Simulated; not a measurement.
# Ca2B4Rh4, PBE: a self-consistent calculation at fixed positions

Program: an electronic-structure code (development build), plane waves with its own PAW datasets. The cell is strained, with displaced atoms. It was generated, and needn't be a real material.

## Input

Lengths are in Å, energies in eV and positions fractional. Keys for the starting density, mixing and convergence are left out.

```yaml
crystal:
  lattice:
    - [-0.001991, 4.648725, 2.962217]
    - [0.003371, -4.637021, 2.943673]
    - [5.32975, -0.008929, -2.95169]
  atoms:
    - { symbol: Ca, position: [0.028826, 0.050443, 0.005597] }
    - { symbol: Ca, position: [0.719859, 0.239732, 0.504749] }
    - { symbol: B, position: [0.323421, 0.673667, 0.021125] }
    - { symbol: B, position: [0.652892, 0.296191, 0.9996] }
    - { symbol: B, position: [0.378933, 0.53347, 0.461194] }
    - { symbol: B, position: [0.035586, 0.89814, 0.482109] }
    - { symbol: Rh, position: [0.402153, 0.400475, 0.76059] }
    - { symbol: Rh, position: [0.627729, 0.675585, 0.281798] }
    - { symbol: Rh, position: [0.405148, 0.940138, 0.771292] }
    - { symbol: Rh, position: [0.129531, 0.679481, 0.304133] }
kpoints:
  mp_grid: { grid: [4, 4, 4], shift: [0.5, 0.5, 0.0] }
magnetization:
  spin_polarized: false
scf:
  occupations: { method: fermi_dirac }
  lower_state_search: "off"
hamiltonian:
  pseudopotentials: { kind: paw }
  xc: pbe
basis:
  ecutwfc: 420
```

## Result

- Free energy: -29870.9394 eV per cell, -2987.0939 eV per atom (its zero depends on the PAW datasets)
- Energy extrapolated to zero smearing: -29870.9021 eV per cell
- Valence electrons: 100
- k-points at the start of the run: 32
- Spin: not polarised

Electrons near each atom are the smooth valence density's integral over a sphere (radii in Å: Ca 1.40, B 1.15, Rh 1.40). The spheres may overlap, only waves up to 11 Å⁻¹ are summed, and the values aren't ionic charges.

| Atom | Electrons |
|---|---|
| Ca 1 | 8.47 |
| Ca 2 | 8.52 |
| B 3 | 2.87 |
| B 4 | 3.48 |
| B 5 | 3.04 |
| B 6 | 3.77 |
| Rh 7 | 16.61 |
| Rh 8 | 16.95 |
| Rh 9 | 16.94 |
| Rh 10 | 17.01 |

Long-wave Fourier components of the smooth valence density, as its integral over the cell times exp(-iG·r), in electrons:

| h k l | d, Å | Re | Im |
|---|---|---|---|
| 0 0 1 | 5.330 | -4.79 | -0.17 |
| 1 -1 0 | 4.643 | 0.40 | -3.08 |
| 1 0 -1 | 4.521 | -12.5 | 15.0 |
| 1 0 0 | 4.521 | -18.5 | -11.9 |
| 0 1 0 | 4.510 | -4.82 | 13.5 |
| 0 1 -1 | 4.506 | -17.9 | -16.6 |
| 1 -1 -1 | 3.503 | 5.97 | 2.44 |
| 1 -1 1 | 3.499 | 12.3 | 1.04 |
| 1 1 -1 | 2.953 | 0.31 | -3.28 |
| 1 0 -2 | 2.895 | 16.6 | 15.9 |
| 1 0 1 | 2.895 | 13.3 | -22.2 |
| 0 1 1 | 2.893 | 27.9 | 7.70 |
| 0 1 -2 | 2.890 | 21.4 | -15.9 |
| 0 0 2 | 2.665 | -20.6 | 13.6 |

This state isn't known to be the ground state.
